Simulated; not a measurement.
# La2Ge2O8, PBE: a self-consistent calculation at fixed positions

Program: an electronic-structure code (development build), plane waves with its own PAW datasets. The cell is a known structure type with other elements put in, then strained and with its atoms displaced. It was generated, and needn't be a real material.

## Input

Lengths are in Å, energies in eV and positions fractional. Keys for the starting density, mixing and convergence are left out.

```yaml
crystal:
  lattice:
    - [-3.711309, 3.676076, 3.300927]
    - [3.693495, -3.658283, 3.260246]
    - [3.708556, 3.65553, -3.280598]
  atoms:
    - { symbol: La, position: [0.996726, 0.997417, 0.99776] }
    - { symbol: La, position: [0.747874, 0.24268, 0.49085] }
    - { symbol: Ge, position: [0.499268, 0.497647, 0.998236] }
    - { symbol: Ge, position: [0.244287, 0.748155, 0.497496] }
    - { symbol: O, position: [0.5135, 0.33272, 0.181002] }
    - { symbol: O, position: [0.082867, 0.397374, 0.317369] }
    - { symbol: O, position: [0.152858, 0.338769, 0.820871] }
    - { symbol: O, position: [0.084743, 0.763344, 0.678515] }
    - { symbol: O, position: [0.239095, 0.922504, 0.318955] }
    - { symbol: O, position: [0.674515, 0.488856, 0.820183] }
    - { symbol: O, position: [0.596686, 0.91216, 0.678064] }
    - { symbol: O, position: [0.663358, 0.850002, 0.177446] }
kpoints:
  mp_grid: { grid: [4, 4, 4], shift: [0.0, 0.0, 0.5] }
magnetization:
  spin_polarized: false
scf:
  occupations: { method: fermi_dirac }
  lower_state_search: "off"
hamiltonian:
  pseudopotentials: { kind: paw }
  xc: pbe
basis:
  ecutwfc: 420
```

## Result

- Free energy: -25635.5392 eV per cell, -2136.2949 eV per atom (its zero depends on the PAW datasets)
- Energy extrapolated to zero smearing: -25635.3603 eV per cell
- Valence electrons: 98
- k-points at the start of the run: 32
- Spin: not polarised

Electrons near each atom are the smooth valence density's integral over a sphere (radii in Å: La 1.40, Ge 1.40, O 0.95). The spheres may overlap, only waves up to 11 Å⁻¹ are summed, and the values aren't ionic charges.

| Atom | Electrons |
|---|---|
| La 1 | 8.21 |
| La 2 | 8.21 |
| Ge 3 | 15.24 |
| Ge 4 | 15.30 |
| O 5 | 5.73 |
| O 6 | 5.70 |
| O 7 | 5.71 |
| O 8 | 5.73 |
| O 9 | 5.71 |
| O 10 | 5.68 |
| O 11 | 5.69 |
| O 12 | 5.71 |

Long-wave Fourier components of the smooth valence density, as its integral over the cell times exp(-iG·r), in electrons:

| h k l | d, Å | Re | Im |
|---|---|---|---|
| 1 -1 0 | 5.211 | -0.22 | 0.07 |
| 0 0 1 | 5.207 | 0.10 | -0.48 |
| 1 0 -1 | 4.923 | -7.00 | 6.65 |
| 1 0 0 | 4.902 | -6.47 | -6.70 |
| 0 1 0 | 4.897 | -6.58 | 6.69 |
| 0 1 -1 | 4.876 | -6.26 | -6.30 |
| 1 -1 -1 | 3.701 | 38.6 | -0.32 |
| 1 -1 1 | 3.666 | 38.4 | 0.57 |
| 1 1 -1 | 3.280 | -0.05 | 0.01 |
| 2 -1 -1 | 2.960 | -11.6 | -12.5 |
| 1 0 -2 | 2.953 | -12.3 | -12.6 |
| 0 1 1 | 2.947 | -13.5 | -13.2 |
| 2 -1 0 | 2.947 | -13.1 | 12.6 |
| 1 -2 0 | 2.943 | -12.9 | 12.7 |

This state isn't known to be the ground state.
